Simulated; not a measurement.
# CaI2Pr3Mg3Pt3, PBE: a self-consistent calculation at fixed positions

Program: an electronic-structure code (development build), plane waves with its own PAW datasets. The cell is a stack of two films. It was generated, and needn't be a real material.

## Input

Lengths are in Å, energies in eV and positions fractional. Keys for the starting density, mixing and convergence are left out.

```yaml
crystal:
  lattice:
    - [7.149018, -0.006851, 0.006852]
    - [0.004071, -4.254726, -0.001626]
    - [0.01026, 0.004097, 10.779845]
  atoms:
    - { symbol: Ca, position: [0.671597, 0.727643, 0.30704] }
    - { symbol: I, position: [0.876078, 0.718639, 0.053677] }
    - { symbol: I, position: [0.448445, 0.168582, 0.163862] }
    - { symbol: Pr, position: [0.040072, 0.097295, 0.531822] }
    - { symbol: Pr, position: [0.660624, 0.007896, 0.790583] }
    - { symbol: Pr, position: [0.175227, 0.906966, 0.897779] }
    - { symbol: Mg, position: [0.719973, 0.490747, 0.543059] }
    - { symbol: Mg, position: [0.387075, 0.466962, 0.393636] }
    - { symbol: Mg, position: [0.368203, 0.576796, 0.675168] }
    - { symbol: Pt, position: [0.462106, 0.955733, 0.519651] }
    - { symbol: Pt, position: [0.97159, 0.509736, 0.717501] }
    - { symbol: Pt, position: [0.449605, 0.508762, 0.94106] }
kpoints:
  mp_grid: { grid: [3, 4, 2], shift: [0.0, 0.0, 0.0] }
magnetization:
  spin_polarized: false
scf:
  occupations: { method: fermi_dirac }
  lower_state_search: "off"
hamiltonian:
  pseudopotentials: { kind: paw }
  xc: pbe
basis:
  ecutwfc: 420
```

## Result

- Free energy: -80990.8380 eV per cell, -6749.2365 eV per atom (its zero depends on the PAW datasets)
- Energy extrapolated to zero smearing: -80990.0714 eV per cell
- Valence electrons: 167
- k-points at the start of the run: 14
- Spin: not polarised

Electrons near each atom are the smooth valence density's integral over a sphere (radii in Å: Ca 1.40, I 1.40, Pr 1.40, Mg 1.40, Pt 1.40). The spheres may overlap, only waves up to 11 Å⁻¹ are summed, and the values aren't ionic charges.

| Atom | Electrons |
|---|---|
| Ca 1 | 8.62 |
| I 2 | 15.18 |
| I 3 | 15.17 |
| Pr 4 | 10.48 |
| Pr 5 | 10.41 |
| Pr 6 | 10.56 |
| Mg 7 | 9.26 |
| Mg 8 | 9.25 |
| Mg 9 | 9.22 |
| Pt 10 | 17.09 |
| Pt 11 | 17.02 |
| Pt 12 | 17.01 |

Long-wave Fourier components of the smooth valence density, as its integral over the cell times exp(-iG·r), in electrons:

| h k l | d, Å | Re | Im |
|---|---|---|---|
| 0 0 1 | 10.780 | -4.61 | 23.8 |
| 1 0 0 | 7.149 | -28.4 | 0.53 |
| 1 0 1 | 5.963 | 7.86 | 17.5 |
| 1 0 -1 | 5.953 | 1.28 | -18.1 |
| 0 0 2 | 5.390 | 18.1 | -8.52 |
| 1 0 2 | 4.308 | 0.98 | -16.2 |
| 1 0 -2 | 4.300 | -15.8 | 5.70 |
| 0 1 0 | 4.255 | -13.2 | 15.1 |
| 0 1 -1 | 3.959 | 2.36 | 19.0 |
| 0 1 1 | 3.957 | -9.43 | -2.85 |
| 1 1 0 | 3.659 | -14.0 | 4.52 |
| 1 -1 0 | 3.653 | 8.36 | -12.2 |
| 0 0 3 | 3.593 | -6.49 | 0.89 |
| 2 0 0 | 3.575 | 31.3 | 28.0 |

This state isn't known to be the ground state.
